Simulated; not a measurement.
# Sc2Fe2O6, PBE +U: a self-consistent calculation at fixed positions

Program: an electronic-structure code (development build), plane waves with its own PAW datasets. The cell is a slab in vacuum. It was generated, and needn't be a real material.

## Input

Lengths are in Å, energies in eV and positions fractional. Keys for the starting density, mixing and convergence are left out.

```yaml
crystal:
  lattice:
    - [5.334416, 0.0, 0.0]
    - [2.793301, 4.379248, 0.0]
    - [0.0, 0.0, 16.093842]
  atoms:
    - { symbol: Sc, position: [0.967421, 0.972802, 0.216367] }
    - { symbol: Sc, position: [0.63665, 0.629822, 0.062514] }
    - { symbol: Fe, position: [0.934066, 0.95935, 0.027827] }
    - { symbol: Fe, position: [0.331051, 0.302975, 0.165446] }
    - { symbol: O, position: [0.006602, 0.274691, 0.115234] }
    - { symbol: O, position: [0.667457, 0.981276, 0.127535] }
    - { symbol: O, position: [0.326533, 0.657761, 0.119438] }
    - { symbol: O, position: [0.989913, 0.6179, 0.262104] }
    - { symbol: O, position: [0.567341, 0.365382, 0.276216] }
    - { symbol: O, position: [0.313998, 0.996713, 0.268058] }
kpoints:
  mp_grid: { grid: [4, 4, 1], shift: [0.5, 0.0, 0.0] }
magnetization:
  spin_polarized: true
scf:
  occupations: { method: fermi_dirac }
hamiltonian:
  pseudopotentials: { kind: paw }
  xc: pbe
  hubbard: { projectors: atomic, sites: [{ species: Fe, l: d, u_eff: 2.29 }] }
basis:
  ecutwfc: 420
```

## Result

- Free energy: -16630.5834 eV per cell, -1663.0583 eV per atom (its zero depends on the PAW datasets)
- Energy extrapolated to zero smearing: -16630.5064 eV per cell
- Valence electrons: 90
- k-points at the start of the run: 8
- Spin: collinear
- Total spin moment of the cell: about -3.3 μB

Electrons near each atom are the smooth valence density's integral over a sphere (radii in Å: Sc 1.40, Fe 1.40, O 0.95). The spheres may overlap, only waves up to 11 Å⁻¹ are summed, and the values aren't ionic charges. The spin moments are the program's own, from other spheres that don't overlap.

| Atom | Electrons | Spin moment, μB |
|---|---|---|
| Sc 1 | 9.99 | 0.01 |
| Sc 2 | 10.10 | -0.03 |
| Fe 3 | 15.05 | 3.09 |
| Fe 4 | 15.88 | -3.46 |
| O 5 | 5.66 | -0.05 |
| O 6 | 5.77 | -0.06 |
| O 7 | 5.74 | -0.06 |
| O 8 | 5.43 | -0.69 |
| O 9 | 5.29 | -1.05 |
| O 10 | 5.34 | -0.92 |

Long-wave Fourier components of the smooth valence density, as the integral over the cell of the density times exp(-iG·r), in electrons:

| h k l | d, Å | Re | Im |
|---|---|---|---|
| 0 0 1 | 16.094 | 46.2 | -60.9 |
| 0 0 2 | 8.047 | -11.2 | -42.5 |
| 0 0 3 | 5.365 | -8.67 | -5.83 |
| 1 1 0 | 4.614 | 8.21 | 13.4 |
| 1 0 0 | 4.497 | 7.13 | -1.04 |
| 1 1 1 | 4.435 | 17.5 | 5.30 |
| 1 1 -1 | 4.435 | -2.89 | 6.36 |
| 0 1 0 | 4.379 | 10.4 | -2.34 |
| 1 0 1 | 4.332 | -0.81 | 4.50 |
| 1 0 -1 | 4.332 | 14.0 | 5.84 |
| 0 1 1 | 4.226 | 1.59 | -0.57 |
| 0 1 -1 | 4.226 | 14.9 | 5.82 |
| 0 0 4 | 4.024 | 6.22 | -8.01 |
| 1 1 2 | 4.003 | 14.6 | -5.27 |

This state isn't known to be the ground state.
